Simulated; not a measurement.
# Y2Cd6, PBE: a self-consistent calculation at fixed positions

Program: an electronic-structure code (development build), plane waves with its own PAW datasets. The cell is a crystal's, with a point defect. It was generated, and needn't be a real material.

## Input

Lengths are in Å, energies in eV and positions fractional. Keys for the starting density, mixing and convergence are left out.

```yaml
crystal:
  lattice:
    - [3.529794, 5.433344, 0.019106]
    - [3.54142, -5.440882, -0.018964]
    - [-9.7e-05, -0.01695, -4.855841]
  atoms:
    - { symbol: "Y", position: [0.83744, 0.143081, 0.764667] }
    - { symbol: Cd, position: [0.165278, 0.811454, 0.239395] }
    - { symbol: Cd, position: [0.390053, 0.644274, 0.726274] }
    - { symbol: "Y", position: [0.670564, 0.341084, 0.243655] }
    - { symbol: Cd, position: [0.322358, 0.127684, 0.755402] }
    - { symbol: Cd, position: [0.707047, 0.859573, 0.196252] }
    - { symbol: Cd, position: [0.101904, 0.332839, 0.2413] }
    - { symbol: Cd, position: [0.901862, 0.681701, 0.717786] }
kpoints:
  mp_grid: { grid: [3, 3, 4], shift: [0.5, 0.5, 0.0] }
magnetization:
  spin_polarized: false
scf:
  occupations: { method: fermi_dirac, width: 0.0119 }
  lower_state_search: "off"
hamiltonian:
  pseudopotentials: { kind: paw }
  xc: pbe
basis:
  ecutwfc: 420
```

## Result

- Free energy: -57224.0150 eV per cell, -7153.0019 eV per atom (its zero depends on the PAW datasets)
- Energy extrapolated to zero smearing: -57224.0134 eV per cell
- Valence electrons: 142
- k-points at the start of the run: 19
- Spin: not polarised

Electrons near each atom are the smooth valence density's integral over a sphere (radii in Å: Y 1.40, Cd 1.40). The spheres may overlap, only waves up to 11 Å⁻¹ are summed, and the values aren't ionic charges.

| Atom | Electrons |
|---|---|
| Y 1 | 9.04 |
| Cd 2 | 18.72 |
| Cd 3 | 18.66 |
| Y 4 | 8.94 |
| Cd 5 | 18.77 |
| Cd 6 | 18.87 |
| Cd 7 | 18.88 |
| Cd 8 | 18.82 |

Long-wave Fourier components of the smooth valence density, as the integral over the cell of the density times exp(-iG·r), in electrons:

| h k l | d, Å | Re | Im |
|---|---|---|---|
| 0 1 0 | 5.934 | 3.88 | 18.0 |
| 1 0 0 | 5.922 | 12.0 | -10.7 |
| 1 -1 0 | 5.437 | 3.32 | 2.15 |
| 0 0 1 | 4.856 | 3.38 | 0.53 |
| 0 1 1 | 3.765 | 3.63 | -6.26 |
| 1 0 -1 | 3.762 | -7.47 | 19.3 |
| 0 1 -1 | 3.751 | 9.39 | 3.18 |
| 1 0 1 | 3.748 | 5.55 | -12.4 |
| 1 -1 -1 | 3.634 | -15.3 | -2.81 |
| 1 -1 1 | 3.609 | 18.6 | 12.2 |
| 1 1 0 | 3.536 | -12.7 | 2.20 |
| 1 -2 0 | 3.228 | -1.70 | -9.30 |
| 2 -1 0 | 3.223 | -12.1 | -1.16 |
| 0 2 0 | 2.967 | -34.5 | -2.79 |

This state isn't known to be the ground state.
